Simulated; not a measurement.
# CoHf, PBE0: a self-consistent calculation at fixed positions

Program: an electronic-structure code (development build), plane waves with its own PAW datasets. The cell is a known structure type with other elements put in, then strained and with its atoms displaced. It was generated, and needn't be a real material.

## Input

Lengths are in Å, energies in eV and positions fractional. Keys for the starting density, mixing and convergence are left out.

```yaml
crystal:
  lattice:
    - [3.03509, 0.069223, 0.053858]
    - [0.069223, 3.299888, -0.017237]
    - [0.053858, -0.017237, 3.163564]
  atoms:
    - { symbol: Co, position: [0.481746, 0.495672, 0.511167], spin: 3.0 }
    - { symbol: Hf, position: [0.020138, 0.995545, 0.031335], spin: 0.0 }
kpoints:
  mp_grid: { grid: [6, 6, 6], shift: [0, 0, 0] }
magnetization:
  spin_polarized: true
scf:
  occupations: { method: gaussian, width: 0.072 }
hamiltonian:
  pseudopotentials: { kind: paw }
  xc: pbe0
basis:
  ecutwfc: 420
```

## Result

- Free energy: -20844.4635 eV per cell, -10422.2317 eV per atom (its zero depends on the PAW datasets)
- Energy extrapolated to zero smearing: -20844.4634 eV per cell
- Valence electrons: 43
- k-points at the start of the run: 112
- Spin: collinear
- Total spin moment of the cell: about 1.0 μB

Electrons near each atom are the smooth valence density's integral over a sphere (radii in Å: Co 1.39, Hf 1.40). The spheres may overlap, only waves up to 11 Å⁻¹ are summed, and the values aren't ionic charges. The spin moments are the program's own, from other spheres that don't overlap.

| Atom | Electrons | Spin moment, μB |
|---|---|---|
| Co 1 | 16.85 | 1.69 |
| Hf 2 | 24.06 | -0.24 |

Long-wave Fourier components of the smooth valence density, as its integral over the cell times exp(-iG·r), in electrons:

| h k l | d, Å | Re | Im |
|---|---|---|---|
| 0 1 0 | 3.297 | 5.18 | 0.16 |
| 0 0 1 | 3.162 | 4.65 | -2.61 |
| 1 0 0 | 3.032 | 4.71 | -3.68 |
| 0 1 -1 | 2.296 | 24.2 | 4.15 |
| 1 1 0 | 2.282 | 24.3 | 0.14 |
| 0 1 1 | 2.269 | 24.2 | -2.78 |
| 1 0 1 | 2.228 | 23.3 | -3.85 |
| 1 -1 0 | 2.184 | 23.4 | -1.15 |
| 1 0 -1 | 2.151 | 23.0 | 2.78 |
| 1 1 1 | 1.867 | 1.81 | -3.89 |
| 1 1 -1 | 1.835 | 2.30 | -0.77 |
| 1 -1 1 | 1.826 | 1.47 | -3.88 |
| 1 -1 -1 | 1.770 | 2.03 | -0.89 |
| 0 2 0 | 1.649 | 17.1 | 0.95 |

This state isn't known to be the ground state.
